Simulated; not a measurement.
# As2Ag2, a composed functional: a self-consistent calculation at fixed positions

Program: an electronic-structure code (development build), plane waves with its own PAW datasets. The cell is a known structure type with other elements put in, at an estimated volume. It was generated, and needn't be a real material.

## Input

Lengths are in Å, energies in eV and positions fractional. Keys for the starting density, mixing and convergence are left out.

```yaml
crystal:
  lattice:
    - [3.187345, 0.0, 0.0]
    - [-1.593672, 2.760336, 0.0]
    - [-1.593672, 0.920112, 9.599516]
  atoms:
    - { symbol: As, position: [0.37457, 0.62543, 0.12371] }
    - { symbol: As, position: [0.62543, 0.37457, 0.87629] }
    - { symbol: Ag, position: [0.8782, 0.1218, 0.6346] }
    - { symbol: Ag, position: [0.1218, 0.8782, 0.3654] }
kpoints:
  mp_grid: { grid: [4, 4, 1], shift: [0, 0, 0] }
magnetization:
  spin_polarized: false
scf:
  occupations: { method: fermi_dirac, width: 0.1147 }
hamiltonian:
  pseudopotentials: { kind: paw }
  xc:
    exchange: hjs_pbesol
    correlation: pbesol
    exx: { coeff: 0.211, omega: 0.272 }
basis:
  ecutwfc: 420
```

## Result

The hybrid ran on the mesh above. Its free energy and density were then corrected to a 7×7×2 mesh, by adding the change that a PBEsol run showed between the two meshes.

- Free energy: -24727.9584 eV per cell, -6181.9896 eV per atom (its zero depends on the PAW datasets)
- Valence electrons: 68
- k-points at the start of the run: 7
- Spin: not polarised

Electrons near each atom are the smooth valence density's integral over a sphere (radii in Å: As 1.40, Ag 1.40). The spheres may overlap, only waves up to 11 Å⁻¹ are summed, and the values aren't ionic charges.

| Atom | Electrons |
|---|---|
| As 1 | 13.67 |
| As 2 | 13.67 |
| Ag 3 | 17.91 |
| Ag 4 | 17.91 |

Long-wave Fourier components of the smooth valence density, as its integral over the cell times exp(-iG·r), in electrons:

| h k l | d, Å | Re | Im |
|---|---|---|---|
| 0 0 1 | 9.600 | -3.73 | 0.00 |
| 0 0 2 | 4.800 | -3.42 | 0.00 |
| 0 0 3 | 3.200 | 7.42 | 0.00 |
| 0 1 0 | 2.748 | 3.82 | 0.00 |
| 1 0 0 | 2.748 | 3.82 | 0.00 |
| 1 -1 -1 | 2.748 | 3.82 | 0.00 |
| 0 1 1 | 2.711 | 0.85 | 0.00 |
| 1 0 -1 | 2.711 | 0.85 | 0.00 |
| 1 -1 0 | 2.711 | 0.85 | 0.00 |
| 0 1 -1 | 2.577 | -40.1 | 0.00 |
| 1 0 1 | 2.577 | -40.1 | 0.00 |
| 1 -1 -2 | 2.577 | -40.0 | 0.00 |
| 0 1 2 | 2.489 | -4.65 | 0.00 |
| 1 0 -2 | 2.489 | -4.65 | 0.00 |

This state isn't known to be the ground state.
